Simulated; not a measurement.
# CuAsNi6Mn2, r2SCAN: a self-consistent calculation at fixed positions

Program: an electronic-structure code (development build), plane waves with its own PAW datasets. The cell is a stack of two films. It was generated, and needn't be a real material.

## Input

Lengths are in Å, energies in eV and positions fractional. Keys for the starting density, mixing and convergence are left out.

```yaml
crystal:
  lattice:
    - [3.713645, -0.108488, -0.076242]
    - [-0.844036, -3.477489, -0.023095]
    - [-0.236306, 0.141361, 11.481271]
  atoms:
    - { symbol: Cu, position: [0.207254, 0.426983, 0.062623], spin: 1.0 }
    - { symbol: As, position: [0.89397, 0.679499, 0.201226], spin: 0.0 }
    - { symbol: Ni, position: [0.983086, 0.648787, 0.377823], spin: 2.0 }
    - { symbol: Ni, position: [0.056665, 0.660961, 0.686208], spin: 2.0 }
    - { symbol: Ni, position: [0.052202, 0.122289, 0.535648], spin: 2.0 }
    - { symbol: Ni, position: [0.062308, 0.148905, 0.871432], spin: 2.0 }
    - { symbol: Ni, position: [0.489268, 0.671483, 0.51415], spin: 2.0 }
    - { symbol: Ni, position: [0.515788, 0.665934, 0.856563], spin: 2.0 }
    - { symbol: Mn, position: [0.493426, 0.090986, 0.351717], spin: 4.5 }
    - { symbol: Mn, position: [0.472833, 0.17776, 0.703072], spin: 4.5 }
kpoints:
  mp_grid: { grid: [5, 5, 2], shift: [0.5, 0.5, 0.5] }
magnetization:
  spin_polarized: true
scf:
  occupations: { method: gaussian, width: 0.1886 }
hamiltonian:
  pseudopotentials: { kind: paw }
  xc: r2scan
basis:
  ecutwfc: 500
```

## Result

- Free energy: -54371.7749 eV per cell, -5437.1775 eV per atom (its zero depends on the PAW datasets)
- Energy extrapolated to zero smearing: -54371.7109 eV per cell
- Valence electrons: 172
- k-points at the start of the run: 25
- Spin: collinear
- Total spin moment of the cell: about 11.6 μB

Electrons near each atom are the smooth valence density's integral over a sphere (radii in Å: Cu 1.40, As 1.40, Ni 1.38, Mn 1.40). The spheres may overlap, only waves up to 11 Å⁻¹ are summed, and the values aren't ionic charges. The spin moments are the program's own, from other spheres that don't overlap.

| Atom | Electrons | Spin moment, μB |
|---|---|---|
| Cu 1 | 18.34 | 0.00 |
| As 2 | 14.29 | -0.04 |
| Ni 3 | 18.31 | 0.44 |
| Ni 4 | 17.84 | 0.77 |
| Ni 5 | 17.86 | 0.72 |
| Ni 6 | 17.56 | 0.83 |
| Ni 7 | 17.83 | 0.73 |
| Ni 8 | 17.57 | 0.86 |
| Mn 9 | 14.29 | 3.71 |
| Mn 10 | 14.60 | 3.44 |

Long-wave Fourier components of the smooth valence density, as its integral over the cell times exp(-iG·r), in electrons:

| h k l | d, Å | Re | Im |
|---|---|---|---|
| 0 0 1 | 11.472 | -22.5 | 17.3 |
| 0 0 2 | 5.736 | 2.37 | 12.5 |
| 0 0 3 | 3.824 | -10.0 | -6.39 |
| 1 0 0 | 3.632 | 17.0 | -24.2 |
| 1 0 -1 | 3.508 | -10.1 | 1.45 |
| 0 1 0 | 3.500 | -15.7 | 14.5 |
| 1 0 1 | 3.418 | 13.8 | -16.1 |
| 0 1 -1 | 3.369 | -21.9 | -21.1 |
| 0 1 1 | 3.327 | -5.79 | -5.13 |
| 1 0 -2 | 3.133 | 10.2 | -4.07 |
| 0 1 -2 | 3.018 | 0.79 | -22.2 |
| 1 0 2 | 3.007 | -9.91 | -25.9 |
| 0 1 2 | 2.958 | -7.74 | 3.59 |
| 0 0 4 | 2.868 | -19.4 | -9.39 |

This state isn't known to be the ground state.
